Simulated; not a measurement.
# Ti8Pr8Ge8, a composed functional: a self-consistent calculation at fixed positions

Program: an electronic-structure code (development build), plane waves with its own PAW datasets. The cell is disordered. It was generated, and needn't be a real material.

## Input

Lengths are in Å, energies in eV and positions fractional. Keys for the starting density, mixing and convergence are left out.

```yaml
crystal:
  lattice:
    - [9.999534, 0.947827, 0.469248]
    - [2.009755, 7.578534, 2.662918]
    - [-0.407765, 0.993955, 8.516602]
  atoms:
    - { symbol: Ti, position: [0.496013, 0.298773, 0.606612] }
    - { symbol: Ti, position: [0.972351, 0.51533, 0.98165] }
    - { symbol: Ti, position: [0.37268, 0.78931, 0.451875] }
    - { symbol: Ti, position: [0.158434, 0.200182, 0.292844] }
    - { symbol: Ti, position: [0.404657, 0.047822, 0.114654] }
    - { symbol: Ti, position: [0.84231, 0.231236, 0.164551] }
    - { symbol: Ti, position: [0.751836, 0.958661, 0.712766] }
    - { symbol: Ti, position: [0.762198, 0.391744, 0.440465] }
    - { symbol: Pr, position: [0.687846, 0.859036, 0.418826] }
    - { symbol: Pr, position: [0.608952, 0.553703, 0.78607] }
    - { symbol: Pr, position: [0.695714, 0.749149, 0.08365] }
    - { symbol: Pr, position: [0.216507, 0.236864, 0.740922] }
    - { symbol: Pr, position: [0.2996, 0.496239, 0.917921] }
    - { symbol: Pr, position: [0.021219, 0.907029, 0.525919] }
    - { symbol: Pr, position: [0.904569, 0.1699, 0.830408] }
    - { symbol: Pr, position: [0.044824, 0.600236, 0.308516] }
    - { symbol: Ge, position: [0.419178, 0.146115, 0.418679] }
    - { symbol: Ge, position: [0.162498, 0.828498, 0.981325] }
    - { symbol: Ge, position: [0.615433, 0.182311, 0.043772] }
    - { symbol: Ge, position: [0.404007, 0.821466, 0.967284] }
    - { symbol: Ge, position: [0.115975, 0.951178, 0.195138] }
    - { symbol: Ge, position: [0.275801, 0.888158, 0.699929] }
    - { symbol: Ge, position: [0.477793, 0.593747, 0.270024] }
    - { symbol: Ge, position: [0.602151, 0.271267, 0.302368] }
kpoints:
  mp_grid: { grid: [2, 3, 3], shift: [0.0, 0.0, 0.0] }
magnetization:
  spin_polarized: false
scf:
  occupations: { method: fermi_dirac }
  lower_state_search: "off"
hamiltonian:
  pseudopotentials: { kind: paw }
  xc: { exchange: pbe, correlation: lda }
basis:
  ecutwfc: 420
```

## Result

- Free energy: -110833.9406 eV per cell, -4618.0809 eV per atom (its zero depends on the PAW datasets)
- Energy extrapolated to zero smearing: -110831.9894 eV per cell
- Valence electrons: 312
- k-points at the start of the run: 10
- Spin: not polarised

Electrons near each atom are the smooth valence density's integral over a sphere (radii in Å: Ti 1.40, Pr 1.40, Ge 1.40). The spheres may overlap, only waves up to 11 Å⁻¹ are summed, and the values aren't ionic charges.

| Atom | Electrons |
|---|---|
| Ti 1 | 10.67 |
| Ti 2 | 10.63 |
| Ti 3 | 10.78 |
| Ti 4 | 10.79 |
| Ti 5 | 10.84 |
| Ti 6 | 10.79 |
| Ti 7 | 10.74 |
| Ti 8 | 10.68 |
| Pr 9 | 10.58 |
| Pr 10 | 10.50 |
| Pr 11 | 10.58 |
| Pr 12 | 10.54 |
| Pr 13 | 10.52 |
| Pr 14 | 10.53 |
| Pr 15 | 10.54 |
| Pr 16 | 10.48 |
| Ge 17 | 13.07 |
| Ge 18 | 13.22 |
| Ge 19 | 13.10 |
| Ge 20 | 13.34 |
| Ge 21 | 13.12 |
| Ge 22 | 13.25 |
| Ge 23 | 13.13 |
| Ge 24 | 13.26 |

Long-wave Fourier components of the smooth valence density, as its integral over the cell times exp(-iG·r), in electrons:

| h k l | d, Å | Re | Im |
|---|---|---|---|
| 1 0 0 | 9.334 | -31.9 | -14.3 |
| 0 0 1 | 7.723 | 13.4 | -29.1 |
| 0 1 0 | 6.999 | 32.4 | -4.69 |
| 1 1 0 | 6.983 | 30.4 | -15.9 |
| 0 1 1 | 6.896 | -13.8 | 13.5 |
| 1 0 -1 | 6.459 | 2.75 | -13.4 |
| 1 1 1 | 6.275 | 2.29 | -6.83 |
| 1 0 1 | 5.545 | 19.4 | -1.11 |
| 1 -1 -1 | 5.024 | -5.28 | 3.58 |
| 1 -1 0 | 4.807 | -20.8 | -27.3 |
| 2 1 0 | 4.791 | -21.2 | -5.11 |
| 2 0 0 | 4.667 | -1.19 | -11.1 |
| 1 1 -1 | 4.510 | 6.19 | -10.3 |
| 2 1 1 | 4.355 | 3.69 | -10.6 |

This state isn't known to be the ground state.
